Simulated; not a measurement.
# SrCu2O4, PBE +U with spin-orbit coupling: a self-consistent calculation at fixed positions

Program: an electronic-structure code (development build), plane waves with its own PAW datasets. The cell is a crystal's, with a point defect. It was generated, and needn't be a real material.

## Input

Lengths are in Å, energies in eV and positions fractional. Keys for the starting density, mixing and convergence are left out.

```yaml
crystal:
  lattice:
    - [3.62826, -0.059258, -0.028558]
    - [1.949816, -8.274943, -0.129525]
    - [0.03141, -0.055357, -4.022462]
  atoms:
    - { symbol: Sr, position: [0.331973, 0.335925, 0.743268] }
    - { symbol: Cu, position: [0.061453, 0.879923, 0.747212], spin: 1, spin_axis: [0.00781, -0.01376, -0.99987] }
    - { symbol: Cu, position: [0.950684, 0.117541, 0.258786], spin: 1, spin_axis: [0.00781, -0.01376, -0.99987] }
    - { symbol: O, position: [0.963917, 0.112676, 0.744069] }
    - { symbol: O, position: [0.05762, 0.895159, 0.244713] }
    - { symbol: O, position: [0.177241, 0.644787, 0.751241] }
    - { symbol: O, position: [0.833629, 0.352254, 0.251829] }
kpoints:
  mp_grid: { grid: [5, 3, 5], shift: [0.0, 0.5, 0.0] }
magnetization:
  noncollinear: true
  spin_orbit: true
scf:
  occupations: { method: fermi_dirac }
hamiltonian:
  pseudopotentials: { kind: paw_fr }
  xc: pbe
  hubbard:
    sites: [{ species: Cu, l: d, u_eff: 5.86 }]
    projectors: all-electron-ortho-atomic
basis:
  ecutwfc: 420
```

## Result

- Free energy: -19058.9276 eV per cell, -2722.7039 eV per atom (its zero depends on the PAW datasets)
- Energy extrapolated to zero smearing: -19058.8684 eV per cell
- Valence electrons: 72
- k-points at the start of the run: 75
- Spin: spinor wavefunctions
- Total spin moment of the cell: about (0.1, -0.1, -0.5) μB

Electrons near each atom are the smooth valence density's integral over a sphere (radii in Å: Sr 1.40, Cu 1.40, O 0.95). The spheres may overlap, only waves up to 11 Å⁻¹ are summed, and the values aren't ionic charges. The spin moments are the program's own, under a smooth weight round each atom that overlaps its neighbours', so an atom can show some of a neighbour's spin and they needn't add up to the total.

| Atom | Electrons | Spin moment (x, y, z), μB |
|---|---|---|
| Sr 1 | 8.06 | 0.00, 0.00, 0.00 |
| Cu 2 | 18.80 | 0.03, -0.03, 0.40 |
| Cu 3 | 19.19 | 0.00, 0.00, 0.08 |
| O 4 | 5.61 | 0.00, 0.00, 0.05 |
| O 5 | 5.55 | 0.01, -0.01, 0.01 |
| O 6 | 5.32 | 0.07, -0.01, -0.87 |
| O 7 | 5.53 | 0.00, 0.00, -0.04 |

Eigenvalues of the Hubbard occupation matrices (spin and orbital together):

- Cu 2 3d: 0.48 0.91 0.98 0.98 0.99 0.99 1.00 1.00 1.00 1.00
- Cu 3 3d: 0.71 0.80 0.98 0.98 0.99 0.99 1.00 1.00 1.00 1.00

Long-wave Fourier components of the smooth valence density, as its integral over the cell times exp(-iG·r), in electrons:

| h k l | d, Å | Re | Im |
|---|---|---|---|
| 0 1 0 | 8.240 | 24.1 | -7.54 |
| 0 2 0 | 4.120 | -1.17 | 5.49 |
| 0 0 1 | 4.021 | -1.47 | 5.95 |
| 0 1 1 | 3.653 | -18.5 | -2.36 |
| 0 1 -1 | 3.575 | 17.0 | 4.09 |
| 1 1 0 | 3.566 | 38.7 | 2.77 |
| 1 0 0 | 3.518 | 39.9 | -6.39 |
| 1 2 0 | 3.073 | 12.4 | -0.81 |
| 1 -1 0 | 2.982 | 14.1 | -0.24 |
| 0 2 1 | 2.918 | -15.3 | -2.22 |
| 0 2 -1 | 2.839 | 15.2 | 3.32 |
| 0 3 0 | 2.747 | -9.07 | -0.12 |
| 1 1 1 | 2.696 | -19.4 | -1.55 |
| 1 0 1 | 2.659 | 16.7 | -2.58 |

A later search on this cell and these settings reached a state 2.5 meV per atom lower, so the state above isn't the ground state.
